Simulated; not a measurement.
# Si7GeCa4Ag8, r2SCAN: a self-consistent calculation at fixed positions

Program: an electronic-structure code (development build), plane waves with its own PAW datasets. The cell is a crystal's, with a point defect. It was generated, and needn't be a real material.

## Input

Lengths are in Å, energies in eV and positions fractional. Keys for the starting density, mixing and convergence are left out.

```yaml
crystal:
  lattice:
    - [2.057208, 2.089982, 5.205598]
    - [8.233723, -0.028068, 0.009251]
    - [2.031586, 6.229025, -5.179038]
  atoms:
    - { symbol: Si, position: [0.034497, 0.164228, 0.297851] }
    - { symbol: Si, position: [0.075287, 0.662468, 0.312126] }
    - { symbol: Ge, position: [0.550621, 0.400975, 0.802809] }
    - { symbol: Si, position: [0.567465, 0.89975, 0.802291] }
    - { symbol: Si, position: [0.440878, 0.088306, 0.199875] }
    - { symbol: Si, position: [0.420907, 0.602726, 0.173635] }
    - { symbol: Si, position: [0.901274, 0.341549, 0.68159] }
    - { symbol: Si, position: [0.915579, 0.855239, 0.671717] }
    - { symbol: Ca, position: [0.002768, 0.005336, 0.007874] }
    - { symbol: Ca, position: [0.997124, 0.49925, 0.009013] }
    - { symbol: Ca, position: [0.507052, 0.240723, 0.502097] }
    - { symbol: Ca, position: [0.513137, 0.731599, 0.504762] }
    - { symbol: Ag, position: [0.107644, 0.069031, 0.630969] }
    - { symbol: Ag, position: [0.120013, 0.559379, 0.624569] }
    - { symbol: Ag, position: [0.627513, 0.309066, 0.12438] }
    - { symbol: Ag, position: [0.644263, 0.816301, 0.122794] }
    - { symbol: Ag, position: [0.349383, 0.187386, 0.868152] }
    - { symbol: Ag, position: [0.375014, 0.685338, 0.885843] }
    - { symbol: Ag, position: [0.869392, 0.44626, 0.367968] }
    - { symbol: Ag, position: [0.855901, 0.949631, 0.377753] }
kpoints:
  mp_grid: { grid: [4, 3, 3], shift: [0.5, 0.0, 0.5] }
magnetization:
  spin_polarized: false
scf:
  occupations: { method: fermi_dirac }
  lower_state_search: "off"
hamiltonian:
  pseudopotentials: { kind: paw }
  xc: r2scan
basis:
  ecutwfc: 500
```

## Result

- Free energy: -76897.5152 eV per cell, -3844.8758 eV per atom (its zero depends on the PAW datasets)
- Energy extrapolated to zero smearing: -76897.4063 eV per cell
- Valence electrons: 234
- k-points at the start of the run: 18
- Spin: not polarised

Electrons near each atom are the smooth valence density's integral over a sphere (radii in Å: Si 1.40, Ge 1.40, Ca 1.40, Ag 1.40). The spheres may overlap, only waves up to 11 Å⁻¹ are summed, and the values aren't ionic charges.

| Atom | Electrons |
|---|---|
| Si 1 | 3.66 |
| Si 2 | 3.56 |
| Ge 3 | 13.35 |
| Si 4 | 3.52 |
| Si 5 | 3.58 |
| Si 6 | 3.64 |
| Si 7 | 3.64 |
| Si 8 | 3.65 |
| Ca 9 | 8.47 |
| Ca 10 | 8.44 |
| Ca 11 | 8.49 |
| Ca 12 | 8.48 |
| Ag 13 | 18.48 |
| Ag 14 | 18.44 |
| Ag 15 | 18.53 |
| Ag 16 | 18.44 |
| Ag 17 | 18.40 |
| Ag 18 | 18.48 |
| Ag 19 | 18.44 |
| Ag 20 | 18.61 |

Long-wave Fourier components of the smooth valence density, as its integral over the cell times exp(-iG·r), in electrons:

| h k l | d, Å | Re | Im |
|---|---|---|---|
| 0 0 1 | 7.721 | 3.96 | 8.53 |
| 0 1 0 | 7.288 | -7.84 | -7.70 |
| 0 1 1 | 6.490 | 4.17 | -7.37 |
| 1 1 0 | 5.524 | 8.07 | 3.27 |
| 1 0 0 | 5.342 | -6.00 | 8.03 |
| 1 0 -1 | 5.198 | -97.9 | 4.21 |
| 1 1 -1 | 4.632 | 3.03 | -10.2 |
| 0 1 -1 | 4.590 | -8.91 | 6.11 |
| 1 1 1 | 4.365 | 3.33 | 6.70 |
| 0 1 2 | 4.010 | 7.49 | 4.15 |
| 1 -1 -1 | 3.920 | -3.43 | -12.5 |
| 1 0 1 | 3.874 | 15.4 | -10.2 |
| 0 0 2 | 3.860 | 8.34 | 2.40 |
| 1 2 0 | 3.830 | 8.66 | -6.70 |

This state isn't known to be the ground state.
